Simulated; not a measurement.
# Br4Yb4O4, r2SCAN: a self-consistent calculation at fixed positions

Program: an electronic-structure code (development build), plane waves with its own PAW datasets. The cell is strained, with displaced atoms. It was generated, and needn't be a real material.

## Input

Lengths are in Å, energies in eV and positions fractional. Keys for the starting density, mixing and convergence are left out.

```yaml
crystal:
  lattice:
    - [7.514348, -0.056768, 0.004092]
    - [-0.028384, 3.769829, 0.022208]
    - [0.004492, 0.048756, 8.12255]
  atoms:
    - { symbol: Br, position: [0.021645, 0.571806, 0.675173] }
    - { symbol: Br, position: [0.477489, 0.532708, 0.653297] }
    - { symbol: Br, position: [0.24859, 0.020459, 0.350936] }
    - { symbol: Br, position: [0.740083, 0.934704, 0.314505] }
    - { symbol: Yb, position: [0.983714, 0.513039, 0.127766] }
    - { symbol: Yb, position: [0.495924, 0.501037, 0.145413] }
    - { symbol: Yb, position: [0.251144, 0.991802, 0.883001] }
    - { symbol: Yb, position: [0.74924, 0.987859, 0.871651] }
    - { symbol: O, position: [0.002131, 0.970259, 0.014181] }
    - { symbol: O, position: [0.48748, 0.007628, 0.00623] }
    - { symbol: O, position: [0.255132, 0.441545, 0.994352] }
    - { symbol: O, position: [0.766682, 0.462721, 0.966056] }
kpoints:
  mp_grid: { grid: [3, 5, 3], shift: [0.0, 0.5, 0.0] }
magnetization:
  spin_polarized: false
scf:
  occupations: { method: fermi_dirac }
  lower_state_search: standard
hamiltonian:
  pseudopotentials: { kind: paw }
  xc: r2scan
basis:
  ecutwfc: 500
```

## Result

- Free energy: -68688.9340 eV per cell, -5724.0778 eV per atom (its zero depends on the PAW datasets)
- Energy extrapolated to zero smearing: -68688.4794 eV per cell
- Valence electrons: 148
- k-points at the start of the run: 23
- Spin: not polarised

Electrons near each atom are the smooth valence density's integral over a sphere (radii in Å: Br 1.40, Yb 1.40, O 0.95). The spheres may overlap, only waves up to 11 Å⁻¹ are summed, and the values aren't ionic charges.

| Atom | Electrons |
|---|---|
| Br 1 | 6.13 |
| Br 2 | 6.09 |
| Br 3 | 6.10 |
| Br 4 | 6.19 |
| Yb 5 | 22.39 |
| Yb 6 | 22.10 |
| Yb 7 | 22.53 |
| Yb 8 | 22.36 |
| O 9 | 5.88 |
| O 10 | 5.83 |
| O 11 | 5.85 |
| O 12 | 5.87 |

Long-wave Fourier components of the smooth valence density, as the integral over the cell of the density times exp(-iG·r), in electrons:

| h k l | d, Å | Re | Im |
|---|---|---|---|
| 0 0 1 | 8.122 | 71.9 | -1.97 |
| 1 0 0 | 7.514 | -0.26 | -0.64 |
| 1 0 1 | 5.519 | 3.55 | 3.22 |
| 1 0 -1 | 5.512 | 1.72 | -0.57 |
| 0 0 2 | 4.061 | 7.81 | 1.38 |
| 0 1 0 | 3.769 | 0.48 | 5.41 |
| 2 0 0 | 3.757 | -0.55 | 6.27 |
| 1 0 2 | 3.575 | 3.00 | -5.00 |
| 1 0 -2 | 3.571 | 3.89 | -3.70 |
| 0 1 1 | 3.435 | 1.59 | 36.3 |
| 2 0 1 | 3.411 | 0.23 | -35.1 |
| 2 0 -1 | 3.408 | -4.96 | 45.4 |
| 0 1 -1 | 3.404 | 3.93 | -38.1 |
| 1 -1 0 | 3.390 | 2.42 | -4.47 |

This state isn't known to be the ground state.
